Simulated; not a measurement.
# Ga4Sc2, a composed functional: a self-consistent calculation at fixed positions

Program: an electronic-structure code (development build), plane waves with its own PAW datasets. The cell matches entry 1522720 of the Crystallography Open Database, at 1.020 times its volume per atom.

## Input

Lengths are in Å, energies in eV and positions fractional. Keys for the starting density, mixing and convergence are left out.

```yaml
crystal:
  lattice:
    - [6.69958025, 2.06272576, 0.0]
    - [6.69958025, -2.06272576, 0.0]
    - [0.0, 0.0, -4.27041614]
  atoms:
    - { symbol: Ga, position: [0.2, 0.2, 0.5] }
    - { symbol: Ga, position: [0.8, 0.8, 0.5] }
    - { symbol: Sc, position: [0.36, 0.36, 0.0] }
    - { symbol: Sc, position: [0.64, 0.64, 0.0] }
    - { symbol: Ga, position: [0.5, 0.5, 0.5] }
    - { symbol: Ga, position: [0.0, 0.0, 0.0] }
kpoints:
  mp_grid: { grid: [5, 5, 4], shift: [0.5, 0.5, 0.5] }
magnetization:
  spin_polarized: false
scf:
  occupations: { method: fermi_dirac, width: 0.0127 }
  lower_state_search: "off"
hamiltonian:
  pseudopotentials: { kind: paw }
  xc:
    exchange: { pbe: { weight: 1.0, kappa: 0.773, mu: 0.1448 } }
    correlation: lyp
basis:
  ecutwfc: 420
```

## Result

- Free energy: -19223.9358 eV per cell, -3203.9893 eV per atom (its zero depends on the PAW datasets)
- Energy extrapolated to zero smearing: -19223.9345 eV per cell
- Valence electrons: 74
- k-points at the start of the run: 18
- Spin: not polarised

Electrons near each atom are the smooth valence density's integral over a sphere (radii in Å: Ga 1.40, Sc 1.40). The spheres may overlap, only waves up to 11 Å⁻¹ are summed, and the values aren't ionic charges.

| Atom | Electrons |
|---|---|
| Ga 1 | 12.13 |
| Ga 2 | 12.13 |
| Sc 3 | 9.53 |
| Sc 4 | 9.53 |
| Ga 5 | 11.98 |
| Ga 6 | 12.02 |

Long-wave Fourier components of the smooth valence density, as its integral over the cell times exp(-iG·r), in electrons:

| h k l | d, Å | Re | Im |
|---|---|---|---|
| 1 1 0 | 6.700 | 0.94 | 0.00 |
| 0 0 1 | 4.270 | -5.16 | 0.00 |
| 0 1 0 | 3.943 | -3.45 | 0.00 |
| 1 0 0 | 3.943 | -3.45 | 0.00 |
| 1 1 1 | 3.601 | 13.5 | 0.00 |
| 1 1 -1 | 3.601 | 13.5 | 0.00 |
| 2 2 0 | 3.350 | 12.4 | 0.00 |
| 1 2 0 | 3.030 | -3.77 | 0.00 |
| 2 1 0 | 3.030 | -3.77 | 0.00 |
| 0 1 1 | 2.897 | 4.52 | 0.00 |
| 0 1 -1 | 2.897 | 4.52 | 0.00 |
| 1 0 1 | 2.897 | 4.52 | 0.00 |
| 1 0 -1 | 2.897 | 4.52 | 0.00 |
| 2 2 1 | 2.636 | -15.6 | 0.00 |

This state isn't known to be the ground state.
